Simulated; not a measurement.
# SnPt, r2SCAN with spin-orbit coupling: a self-consistent calculation at fixed positions

Program: an electronic-structure code (development build), plane waves with its own PAW datasets. The cell is a crystal's, with a point defect. It was generated, and needn't be a real material.

## Input

Lengths are in Å, energies in eV and positions fractional. Keys for the starting density, mixing and convergence are left out.

```yaml
crystal:
  lattice:
    - [0.008662, 3.323769, 3.541334]
    - [3.337497, -0.008659, 3.558655]
    - [3.256545, 3.260139, 0.072293]
  atoms:
    - { symbol: Sn, position: [0.503275, 0.476925, 0.419615] }
    - { symbol: Pt, position: [0.197074, 0.240928, 0.28627] }
kpoints:
  mp_grid: { grid: [5, 5, 5], shift: [0.0, 0.0, 0.5] }
magnetization:
  noncollinear: true
  spin_orbit: true
scf:
  occupations: { method: fermi_dirac, width: 0.0171 }
hamiltonian:
  pseudopotentials: { kind: paw_fr }
  xc: r2scan
basis:
  ecutwfc: 500
```

## Result

- Free energy: -18539.0477 eV per cell, -9269.5238 eV per atom (its zero depends on the PAW datasets)
- Energy extrapolated to zero smearing: -18539.0470 eV per cell
- Valence electrons: 32
- k-points at the start of the run: 63
- Spin: spinor wavefunctions, with every site's spin moment under 0.01 μB

Electrons near each atom are the smooth valence density's integral over a sphere (radii in Å: Sn 1.40, Pt 1.40). The spheres may overlap, only waves up to 11 Å⁻¹ are summed, and the values aren't ionic charges.

| Atom | Electrons |
|---|---|
| Sn 1 | 12.01 |
| Pt 2 | 16.75 |

Long-wave Fourier components of the smooth valence density, as its integral over the cell times exp(-iG·r), in electrons:

| h k l | d, Å | Re | Im |
|---|---|---|---|
| 0 1 0 | 3.925 | -8.92 | -14.7 |
| 1 1 1 | 3.907 | -9.98 | 7.38 |
| 1 0 0 | 3.899 | -5.37 | -12.3 |
| 0 0 1 | 3.800 | -11.3 | -17.3 |
| 1 1 0 | 3.513 | -2.40 | -3.54 |
| 1 0 1 | 3.295 | -3.99 | 2.82 |
| 0 1 1 | 3.291 | -4.64 | 7.28 |
| 1 2 1 | 2.434 | 13.1 | 6.48 |
| 2 1 1 | 2.423 | 12.9 | 7.80 |
| 0 1 -1 | 2.384 | 14.2 | 0.02 |
| 1 0 -1 | 2.370 | 12.7 | 1.14 |
| 1 -1 0 | 2.355 | 14.2 | 1.19 |
| 1 1 2 | 2.303 | 10.6 | 5.19 |
| 2 2 1 | 2.113 | -0.36 | -9.75 |

This state isn't known to be the ground state.
